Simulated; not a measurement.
# FeKSe2O8, a composed functional: a self-consistent calculation at fixed positions

Program: an electronic-structure code (development build), plane waves with its own PAW datasets. The cell is a known structure type with other elements put in, then strained and with its atoms displaced. It was generated, and needn't be a real material.

## Input

Lengths are in Å, energies in eV and positions fractional. Keys for the starting density, mixing and convergence are left out.

```yaml
crystal:
  lattice:
    - [4.176626, 2.626853, -0.027454]
    - [4.236, -2.720783, 0.011422]
    - [0.709775, 0.051457, -8.131514]
  atoms:
    - { symbol: Fe, position: [0.006695, 0.993926, 0.999434] }
    - { symbol: K, position: [0.003994, 0.984194, 0.498795] }
    - { symbol: Se, position: [0.369406, 0.362832, 0.797404] }
    - { symbol: Se, position: [0.630575, 0.631242, 0.200076] }
    - { symbol: O, position: [0.225161, 0.248501, 0.936357] }
    - { symbol: O, position: [0.762611, 0.767134, 0.067111] }
    - { symbol: O, position: [0.307734, 0.314385, 0.627029] }
    - { symbol: O, position: [0.690075, 0.693338, 0.364076] }
    - { symbol: O, position: [0.701003, 0.24926, 0.814132] }
    - { symbol: O, position: [0.753861, 0.29787, 0.174783] }
    - { symbol: O, position: [0.290408, 0.763047, 0.179007] }
    - { symbol: O, position: [0.251815, 0.700973, 0.81945] }
kpoints:
  mp_grid: { grid: [4, 4, 3], shift: [0.0, 0.0, 0.0] }
magnetization:
  spin_polarized: false
scf:
  occupations: { method: fermi_dirac }
  lower_state_search: "off"
hamiltonian:
  pseudopotentials: { kind: paw }
  xc: { exchange: r2scan, correlation: pbesol }
basis:
  ecutwfc: 500
```

## Result

- Free energy: -21550.0333 eV per cell, -1795.8361 eV per atom (its zero depends on the PAW datasets)
- Energy extrapolated to zero smearing: -21549.9263 eV per cell
- Valence electrons: 105
- k-points at the start of the run: 26
- Spin: not polarised

Electrons near each atom are the smooth valence density's integral over a sphere (radii in Å: Fe 1.40, K 1.40, Se 1.40, O 0.95). The spheres may overlap, only waves up to 11 Å⁻¹ are summed, and the values aren't ionic charges.

| Atom | Electrons |
|---|---|
| Fe 1 | 15.47 |
| K 2 | 7.80 |
| Se 3 | 20.71 |
| Se 4 | 20.81 |
| O 5 | 6.10 |
| O 6 | 6.12 |
| O 7 | 6.04 |
| O 8 | 6.11 |
| O 9 | 6.08 |
| O 10 | 6.01 |
| O 11 | 6.02 |
| O 12 | 5.97 |

Long-wave Fourier components of the smooth valence density, as the integral over the cell of the density times exp(-iG·r), in electrons:

| h k l | d, Å | Re | Im |
|---|---|---|---|
| 0 0 1 | 8.130 | 28.4 | -0.07 |
| 0 1 0 | 4.556 | -3.20 | 0.90 |
| 1 0 0 | 4.460 | -3.00 | -0.77 |
| 1 1 0 | 4.189 | 18.8 | 0.37 |
| 0 0 2 | 4.065 | -7.91 | -0.87 |
| 0 1 1 | 4.037 | 32.8 | -0.45 |
| 1 0 1 | 4.012 | 32.5 | -0.30 |
| 0 1 -1 | 3.914 | -25.1 | 0.48 |
| 1 1 1 | 3.866 | -22.9 | -0.89 |
| 1 0 -1 | 3.815 | -23.8 | 0.12 |
| 1 1 -1 | 3.595 | 41.5 | -1.17 |
| 1 0 2 | 3.097 | 38.7 | -0.74 |
| 0 1 2 | 3.089 | 37.3 | 0.89 |
| 1 1 2 | 3.056 | -7.74 | 0.14 |

This state isn't known to be the ground state. Spin polarisation was switched off, and a magnetic state may lie much lower.
